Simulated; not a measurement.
# Mo6S2Te6, LDA: a self-consistent calculation at fixed positions

Program: an electronic-structure code (development build), plane waves with its own PAW datasets. The cell is a known structure type with other elements put in, at an estimated volume. It was generated, and needn't be a real material.

## Input

Lengths are in Å, energies in eV and positions fractional. Keys for the starting density, mixing and convergence are left out.

```yaml
crystal:
  lattice:
    - [9.260847, 0.0, 0.0]
    - [-4.630423, 8.020131, 0.0]
    - [0.0, 0.0, 4.501746]
  atoms:
    - { symbol: Mo, position: [0.176, 0.138, 0.25] }
    - { symbol: Mo, position: [0.038, 0.176, 0.75] }
    - { symbol: Mo, position: [0.862, 0.038, 0.25] }
    - { symbol: Mo, position: [0.824, 0.862, 0.75] }
    - { symbol: Mo, position: [0.962, 0.824, 0.25] }
    - { symbol: Mo, position: [0.138, 0.962, 0.75] }
    - { symbol: S, position: [0.6667, 0.3333, 0.25] }
    - { symbol: S, position: [0.3334, 0.6667, 0.75] }
    - { symbol: Te, position: [0.068, 0.369, 0.25] }
    - { symbol: Te, position: [0.699, 0.068, 0.75] }
    - { symbol: Te, position: [0.631, 0.699, 0.25] }
    - { symbol: Te, position: [0.932, 0.631, 0.75] }
    - { symbol: Te, position: [0.301, 0.932, 0.25] }
    - { symbol: Te, position: [0.369, 0.301, 0.75] }
kpoints:
  mp_grid: { grid: [3, 3, 4], shift: [0.0, 0.0, 0.5] }
magnetization:
  spin_polarized: false
scf:
  occupations: { method: methfessel_paxton, width: 0.067 }
  lower_state_search: "off"
hamiltonian:
  pseudopotentials: { kind: paw }
  xc: lda
basis:
  ecutwfc: 420
```

## Result

- Free energy: -71757.3095 eV per cell, -5125.5221 eV per atom (its zero depends on the PAW datasets)
- Energy extrapolated to zero smearing: -71757.3096 eV per cell
- Valence electrons: 192
- k-points at the start of the run: 10
- Spin: not polarised

Electrons near each atom are the smooth valence density's integral over a sphere (radii in Å: Mo 1.40, S 1.32, Te 1.40). The spheres may overlap, only waves up to 11 Å⁻¹ are summed, and the values aren't ionic charges.

| Atom | Electrons |
|---|---|
| Mo 1 | 13.13 |
| Mo 2 | 13.12 |
| Mo 3 | 13.12 |
| Mo 4 | 13.13 |
| Mo 5 | 13.12 |
| Mo 6 | 13.12 |
| S 7 | 4.87 |
| S 8 | 4.87 |
| Te 9 | 14.19 |
| Te 10 | 14.19 |
| Te 11 | 14.19 |
| Te 12 | 14.19 |
| Te 13 | 14.19 |
| Te 14 | 14.19 |

Long-wave Fourier components of the smooth valence density, as its integral over the cell times exp(-iG·r), in electrons:

| h k l | d, Å | Re | Im |
|---|---|---|---|
| 0 1 0 | 8.020 | 44.9 | 0.00 |
| 1 0 0 | 8.020 | 44.9 | 0.00 |
| 1 -1 0 | 8.020 | 44.9 | 0.00 |
| 1 1 0 | 4.630 | -9.67 | 0.00 |
| 1 -2 0 | 4.630 | -9.67 | 0.00 |
| 2 -1 0 | 4.630 | -9.67 | -0.01 |
| 0 2 0 | 4.010 | -6.10 | 0.00 |
| 2 0 0 | 4.010 | -6.10 | 0.00 |
| 2 -2 0 | 4.010 | -6.10 | 0.00 |
| 0 1 1 | 3.926 | 5.89 | 0.00 |
| 0 1 -1 | 3.926 | -5.89 | 0.00 |
| 1 0 1 | 3.926 | -5.90 | 0.00 |
| 1 0 -1 | 3.926 | 5.90 | 0.00 |
| 1 -1 1 | 3.926 | 5.90 | 0.00 |

This state isn't known to be the ground state.
